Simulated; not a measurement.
# CaZrO3, r2SCAN: a self-consistent calculation at fixed positions

Program: an electronic-structure code (development build), plane waves with its own PAW datasets. The cell is strained, with displaced atoms. It was generated, and needn't be a real material.

## Input

Lengths are in Å, energies in eV and positions fractional. Keys for the starting density, mixing and convergence are left out.

```yaml
crystal:
  lattice:
    - [4.079236, 0.015239, -0.099715]
    - [0.015239, 3.934236, -0.091024]
    - [-0.099715, -0.091024, 4.015805]
  atoms:
    - { symbol: Ca, position: [0.018445, 0.992747, 0.964699] }
    - { symbol: Zr, position: [0.48813, 0.489363, 0.515105] }
    - { symbol: O, position: [0.50381, 0.536987, 0.998151] }
    - { symbol: O, position: [0.981732, 0.530542, 0.493291] }
    - { symbol: O, position: [0.518553, 0.980218, 0.507171] }
kpoints:
  mp_grid: { grid: [5, 5, 5], shift: [0.5, 0.0, 0.5] }
magnetization:
  spin_polarized: false
scf:
  occupations: { method: fermi_dirac }
  lower_state_search: "off"
hamiltonian:
  pseudopotentials: { kind: paw }
  xc: r2scan
basis:
  ecutwfc: 500
```

## Result

- Free energy: -7731.0339 eV per cell, -1546.2068 eV per atom (its zero depends on the PAW datasets)
- Energy extrapolated to zero smearing: -7731.0339 eV per cell
- Valence electrons: 40
- k-points at the start of the run: 63
- Spin: not polarised

Electrons near each atom are the smooth valence density's integral over a sphere (radii in Å: Ca 1.40, Zr 1.40, O 0.95). The spheres may overlap, only waves up to 11 Å⁻¹ are summed, and the values aren't ionic charges.

| Atom | Electrons |
|---|---|
| Ca 1 | 8.29 |
| Zr 2 | 11.00 |
| O 3 | 5.83 |
| O 4 | 5.80 |
| O 5 | 5.86 |

Long-wave Fourier components of the smooth valence density, as the integral over the cell of the density times exp(-iG·r), in electrons:

| h k l | d, Å | Re | Im |
|---|---|---|---|
| 1 0 0 | 4.075 | -6.23 | -0.03 |
| 0 0 1 | 4.009 | -6.28 | 2.34 |
| 0 1 0 | 3.931 | -5.87 | 2.69 |
| 1 0 -1 | 2.931 | 6.27 | -1.33 |
| 0 1 -1 | 2.873 | 6.41 | -0.73 |
| 1 1 0 | 2.838 | 6.21 | -0.38 |
| 1 -1 0 | 2.821 | 6.52 | -0.18 |
| 1 0 1 | 2.791 | 6.27 | -0.89 |
| 0 1 1 | 2.745 | 6.03 | 1.20 |
| 1 1 -1 | 2.393 | 11.4 | -3.60 |
| 1 -1 -1 | 2.308 | 10.6 | -1.09 |
| 1 -1 1 | 2.306 | 10.7 | 1.65 |
| 1 1 1 | 2.246 | 10.7 | -0.68 |
| 2 0 0 | 2.038 | 16.2 | -0.50 |

This state isn't known to be the ground state.
